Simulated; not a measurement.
# Ni8Tb4P8, PBE: a self-consistent calculation at fixed positions

Program: an electronic-structure code (development build), plane waves with its own PAW datasets. The cell is a slab in vacuum. It was generated, and needn't be a real material.

## Input

Lengths are in Å, energies in eV and positions fractional. Keys for the starting density, mixing and convergence are left out.

```yaml
crystal:
  lattice:
    - [3.782648, 0.0, 0.0]
    - [1.893374, 4.882078, 0.0]
    - [0.0, 0.0, 22.582289]
  atoms:
    - { symbol: Ni, position: [0.215501, 0.575242, 0.037371] }
    - { symbol: Ni, position: [0.095827, 0.852958, 0.195398] }
    - { symbol: Ni, position: [0.933312, 0.144506, 0.349891] }
    - { symbol: Ni, position: [0.80564, 0.419832, 0.509503] }
    - { symbol: Ni, position: [0.663153, 0.715183, 0.117043] }
    - { symbol: Ni, position: [0.502693, 0.011172, 0.27206] }
    - { symbol: Ni, position: [0.390646, 0.279625, 0.428765] }
    - { symbol: Ni, position: [0.271318, 0.569874, 0.584931] }
    - { symbol: Tb, position: [0.947349, 0.140234, 0.076767] }
    - { symbol: Tb, position: [0.794097, 0.426949, 0.233472] }
    - { symbol: Tb, position: [0.669093, 0.718823, 0.394498] }
    - { symbol: Tb, position: [0.526721, 0.014942, 0.545945] }
    - { symbol: P, position: [0.253312, 0.490547, 0.134615] }
    - { symbol: P, position: [0.128881, 0.786389, 0.292931] }
    - { symbol: P, position: [0.994405, 0.076587, 0.451297] }
    - { symbol: P, position: [0.85091, 0.362979, 0.607533] }
    - { symbol: P, position: [0.611158, 0.780354, 0.019437] }
    - { symbol: P, position: [0.469806, 0.06332, 0.178325] }
    - { symbol: P, position: [0.348814, 0.353127, 0.33152] }
    - { symbol: P, position: [0.213991, 0.640466, 0.486982] }
kpoints:
  mp_grid: { grid: [5, 4, 1], shift: [0.5, 0.0, 0.0] }
magnetization:
  spin_polarized: false
scf:
  occupations: { method: fermi_dirac }
  lower_state_search: "off"
hamiltonian:
  pseudopotentials: { kind: paw }
  xc: pbe
basis:
  ecutwfc: 420
```

## Result

- Free energy: -92533.9202 eV per cell, -4626.6960 eV per atom (its zero depends on the PAW datasets)
- Energy extrapolated to zero smearing: -92532.2928 eV per cell
- Valence electrons: 260
- k-points at the start of the run: 11
- Spin: not polarised

Electrons near each atom are the smooth valence density's integral over a sphere (radii in Å: Ni 1.38, Tb 1.40, P 1.39). The spheres may overlap, only waves up to 11 Å⁻¹ are summed, and the values aren't ionic charges.

| Atom | Electrons |
|---|---|
| Ni 1 | 18.05 |
| Ni 2 | 18.48 |
| Ni 3 | 18.47 |
| Ni 4 | 18.50 |
| Ni 5 | 18.44 |
| Ni 6 | 18.57 |
| Ni 7 | 18.50 |
| Ni 8 | 18.03 |
| Tb 9 | 16.99 |
| Tb 10 | 17.10 |
| Tb 11 | 17.10 |
| Tb 12 | 17.01 |
| P 13 | 5.27 |
| P 14 | 5.30 |
| P 15 | 5.40 |
| P 16 | 4.78 |
| P 17 | 4.83 |
| P 18 | 5.46 |
| P 19 | 5.41 |
| P 20 | 5.31 |

Long-wave Fourier components of the smooth valence density, as the integral over the cell of the density times exp(-iG·r), in electrons:

| h k l | d, Å | Re | Im |
|---|---|---|---|
| 0 0 1 | 22.582 | -46.8 | -113 |
| 0 0 2 | 11.291 | 34.6 | -33.9 |
| 0 0 3 | 7.527 | -17.3 | -6.01 |
| 0 0 4 | 5.646 | 2.83 | -36.9 |
| 0 1 0 | 4.882 | -7.77 | 1.19 |
| 0 1 1 | 4.772 | 6.26 | 8.67 |
| 0 1 -1 | 4.772 | 2.72 | 49.2 |
| 0 0 5 | 4.516 | 14.4 | -6.87 |
| 0 1 2 | 4.481 | -3.00 | 10.6 |
| 0 1 -2 | 4.481 | -59.3 | -21.3 |
| 0 1 3 | 4.096 | 2.80 | -1.49 |
| 0 1 -3 | 4.096 | 7.96 | -11.8 |
| 0 0 6 | 3.764 | -34.9 | -35.7 |
| 0 1 4 | 3.693 | -10.0 | -15.4 |

This state isn't known to be the ground state. Spin polarisation was switched off, and a magnetic state may lie much lower.
